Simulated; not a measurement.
# SnNiU, a composed functional: a self-consistent calculation at fixed positions

Program: an electronic-structure code (development build), plane waves with its own PAW datasets. The cell matches entry 1538069 of the Crystallography Open Database, at 1.006 times its volume per atom.

## Input

Lengths are in Å, energies in eV and positions fractional. Keys for the starting density, mixing and convergence are left out.

```yaml
crystal:
  lattice:
    - [0.0, 3.20952413, 3.20952413]
    - [3.20952413, 0.0, 3.20952413]
    - [3.20952413, 3.20952413, 0.0]
  atoms:
    - { symbol: Sn, position: [0.5, 0.5, 0.5], spin: 0.0 }
    - { symbol: Ni, position: [0.0, 0.0, 0.0], spin: 2.0 }
    - { symbol: U, position: [0.25, 0.25, 0.25], spin: -2.0 }
kpoints:
  mp_grid: { grid: [5, 5, 5], shift: [0, 0, 0] }
magnetization:
  spin_polarized: true
scf:
  occupations: { method: fermi_dirac, width: 0.0248 }
hamiltonian:
  pseudopotentials: { kind: paw }
  xc:
    exchange: pbe
    correlation: pbe
    exx: { coeff: 0.391, omega: 0.276 }
basis:
  ecutwfc: 420
```

## Result

- Free energy: -25955.8743 eV per cell, -8651.9581 eV per atom (its zero depends on the PAW datasets)
- Energy extrapolated to zero smearing: -25955.8727 eV per cell
- Valence electrons: 46
- k-points at the start of the run: 10
- Spin: collinear
- Total spin moment of the cell: about -1.6 μB

Electrons near each atom are the smooth valence density's integral over a sphere (radii in Å: Sn 1.40, Ni 1.38, U 1.40). The spheres may overlap, only waves up to 11 Å⁻¹ are summed, and the values aren't ionic charges. The spin moments are the program's own, from other spheres that don't overlap.

| Atom | Electrons | Spin moment, μB |
|---|---|---|
| Sn 1 | 12.74 | -0.01 |
| Ni 2 | 17.52 | 0.91 |
| U 3 | 11.05 | -2.00 |

Long-wave Fourier components of the smooth valence density, as the integral over the cell of the density times exp(-iG·r), in electrons:

| h k l | d, Å | Re | Im |
|---|---|---|---|
| 0 0 1 | 3.706 | 5.23 | -7.19 |
| 0 1 0 | 3.706 | 5.23 | -7.21 |
| 1 0 0 | 3.706 | 5.23 | -7.21 |
| 1 1 1 | 3.706 | 5.23 | 7.19 |
| 0 1 1 | 3.209 | 16.7 | 0.00 |
| 1 0 1 | 3.209 | 16.7 | 0.00 |
| 1 1 0 | 3.209 | 16.7 | 0.00 |
| 0 1 -1 | 2.269 | 20.7 | 0.00 |
| 1 0 -1 | 2.269 | 20.7 | 0.00 |
| 1 1 2 | 2.269 | 20.6 | 0.00 |
| 1 2 1 | 2.269 | 20.7 | 0.00 |
| 1 -1 0 | 2.269 | 20.6 | 0.00 |
| 2 1 1 | 2.269 | 20.7 | 0.00 |
| 0 1 2 | 1.935 | 5.23 | 1.66 |

This state isn't known to be the ground state. An open f shell has many self-consistent states, and a run often ends in a higher one.
